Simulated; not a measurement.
# Cu3SbSe4S, a composed functional: a self-consistent calculation at fixed positions

Program: an electronic-structure code (development build), plane waves with its own PAW datasets. The cell is a crystal's, with a point defect. It was generated, and needn't be a real material.

## Input

Lengths are in Å, energies in eV and positions fractional. Keys for the starting density, mixing and convergence are left out.

```yaml
crystal:
  lattice:
    - [-0.000439, 6.083718, -0.002766]
    - [6.098802, -0.000439, 0.004596]
    - [3.044603, 3.044396, -6.07018]
  atoms:
    - { symbol: Cu, position: [0.480168, 0.546247, 0.992104] }
    - { symbol: Sb, position: [0.979204, 0.992223, 0.000358] }
    - { symbol: Se, position: [0.62523, 0.60446, 0.261591] }
    - { symbol: Se, position: [0.414526, 0.883945, 0.720152] }
    - { symbol: Se, position: [0.170217, 0.205976, 0.241539] }
    - { symbol: Se, position: [0.871331, 0.447768, 0.731399] }
    - { symbol: Cu, position: [0.818792, 0.25963, 0.497273] }
    - { symbol: Cu, position: [0.233982, 0.704202, 0.516897] }
    - { symbol: S, position: [0.047156, 0.512725, 0.988107] }
kpoints:
  mp_grid: { grid: [4, 4, 3], shift: [0.0, 0.5, 0.5] }
magnetization:
  spin_polarized: false
scf:
  occupations: { method: cold, width: 0.1185 }
  lower_state_search: "off"
hamiltonian:
  pseudopotentials: { kind: paw }
  xc: { exchange: r2scan, correlation: pbe }
basis:
  ecutwfc: 500
```

## Result

- Free energy: -49203.6974 eV per cell, -5467.0775 eV per atom (its zero depends on the PAW datasets)
- Energy extrapolated to zero smearing: -49203.7013 eV per cell
- Valence electrons: 142
- k-points at the start of the run: 24
- Spin: not polarised

Electrons near each atom are the smooth valence density's integral over a sphere (radii in Å: Cu 1.40, Sb 1.40, Se 1.40, S 1.32). The spheres may overlap, only waves up to 11 Å⁻¹ are summed, and the values aren't ionic charges.

| Atom | Electrons |
|---|---|
| Cu 1 | 18.48 |
| Sb 2 | 12.80 |
| Se 3 | 15.03 |
| Se 4 | 14.95 |
| Se 5 | 15.06 |
| Se 6 | 15.12 |
| Cu 7 | 18.27 |
| Cu 8 | 18.36 |
| S 9 | 5.22 |

Long-wave Fourier components of the smooth valence density, as its integral over the cell times exp(-iG·r), in electrons:

| h k l | d, Å | Re | Im |
|---|---|---|---|
| 0 0 1 | 6.071 | -4.69 | 2.51 |
| 0 1 0 | 5.453 | -25.1 | 5.15 |
| 0 1 1 | 5.447 | -14.2 | 6.77 |
| 1 0 1 | 5.441 | -10.5 | -1.28 |
| 1 0 0 | 5.437 | 2.79 | -2.79 |
| 1 -1 0 | 4.308 | -7.95 | 15.2 |
| 1 1 1 | 4.307 | -4.23 | 6.59 |
| 1 -1 1 | 3.516 | 57.3 | -46.7 |
| 1 1 0 | 3.513 | 34.3 | -43.5 |
| 1 1 2 | 3.512 | 60.4 | 41.9 |
| 1 -1 -1 | 3.510 | 49.8 | 45.9 |
| 0 1 -1 | 3.375 | 7.68 | 1.41 |
| 1 0 2 | 3.371 | 3.40 | -4.43 |
| 0 1 2 | 3.370 | -1.48 | 1.28 |

This state isn't known to be the ground state.
